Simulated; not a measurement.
# Ta2S4, LDA with spin-orbit coupling: a self-consistent calculation at fixed positions

Program: an electronic-structure code (development build), plane waves with its own PAW datasets. The cell is strained, with displaced atoms. It was generated, and needn't be a real material.

## Input

Lengths are in Å, energies in eV and positions fractional. Keys for the starting density, mixing and convergence are left out.

```yaml
crystal:
  lattice:
    - [4.805387, 2.641234, -0.008668]
    - [-1.753318, 2.903679, 0.063683]
    - [1.535364, 0.977094, 6.037018]
  atoms:
    - { symbol: Ta, position: [0.99972, 0.006438, 0.00532] }
    - { symbol: Ta, position: [0.467313, 0.431867, 0.013182] }
    - { symbol: S, position: [0.226582, 0.494499, 0.74729] }
    - { symbol: S, position: [0.731673, 0.026757, 0.75934] }
    - { symbol: S, position: [0.239669, 0.981613, 0.280109] }
    - { symbol: S, position: [0.763142, 0.475105, 0.250174] }
kpoints:
  mp_grid: { grid: [4, 5, 3], shift: [0.0, 0.0, 0.0] }
magnetization:
  noncollinear: true
  spin_orbit: true
scf:
  occupations: { method: fermi_dirac, width: 0.0341 }
hamiltonian:
  pseudopotentials: { kind: paw_fr }
  xc: lda
basis:
  ecutwfc: 420
```

## Result

- Free energy: -22892.6209 eV per cell, -3815.4368 eV per atom (its zero depends on the PAW datasets)
- Energy extrapolated to zero smearing: -22892.6156 eV per cell
- Valence electrons: 50
- k-points at the start of the run: 31
- Spin: spinor wavefunctions, with every site's spin moment under 0.01 μB

Electrons near each atom are the smooth valence density's integral over a sphere (radii in Å: Ta 1.40, S 1.32). The spheres may overlap, only waves up to 11 Å⁻¹ are summed, and the values aren't ionic charges.

| Atom | Electrons |
|---|---|
| Ta 1 | 11.58 |
| Ta 2 | 11.51 |
| S 3 | 5.52 |
| S 4 | 5.47 |
| S 5 | 5.48 |
| S 6 | 5.51 |

Long-wave Fourier components of the smooth valence density, as its integral over the cell times exp(-iG·r), in electrons:

| h k l | d, Å | Re | Im |
|---|---|---|---|
| 0 0 1 | 6.037 | 20.6 | -1.16 |
| 1 0 0 | 5.247 | 1.03 | -2.01 |
| 1 0 1 | 4.684 | 0.08 | -0.88 |
| 1 0 -1 | 3.493 | 0.21 | -0.72 |
| 0 1 0 | 3.387 | 0.67 | -4.26 |
| 1 0 2 | 3.019 | 0.12 | -0.85 |
| 0 0 2 | 3.018 | 2.70 | -0.32 |
| 0 1 1 | 3.003 | 0.52 | -2.90 |
| 1 -1 0 | 2.913 | 10.9 | -1.21 |
| 0 1 -1 | 2.907 | 0.18 | -3.29 |
| 1 1 0 | 2.783 | 11.0 | 3.33 |
| 1 -1 1 | 2.764 | 2.77 | -1.48 |
| 1 1 1 | 2.725 | 2.04 | 2.33 |
| 2 0 1 | 2.708 | 12.7 | 1.80 |

This state isn't known to be the ground state.
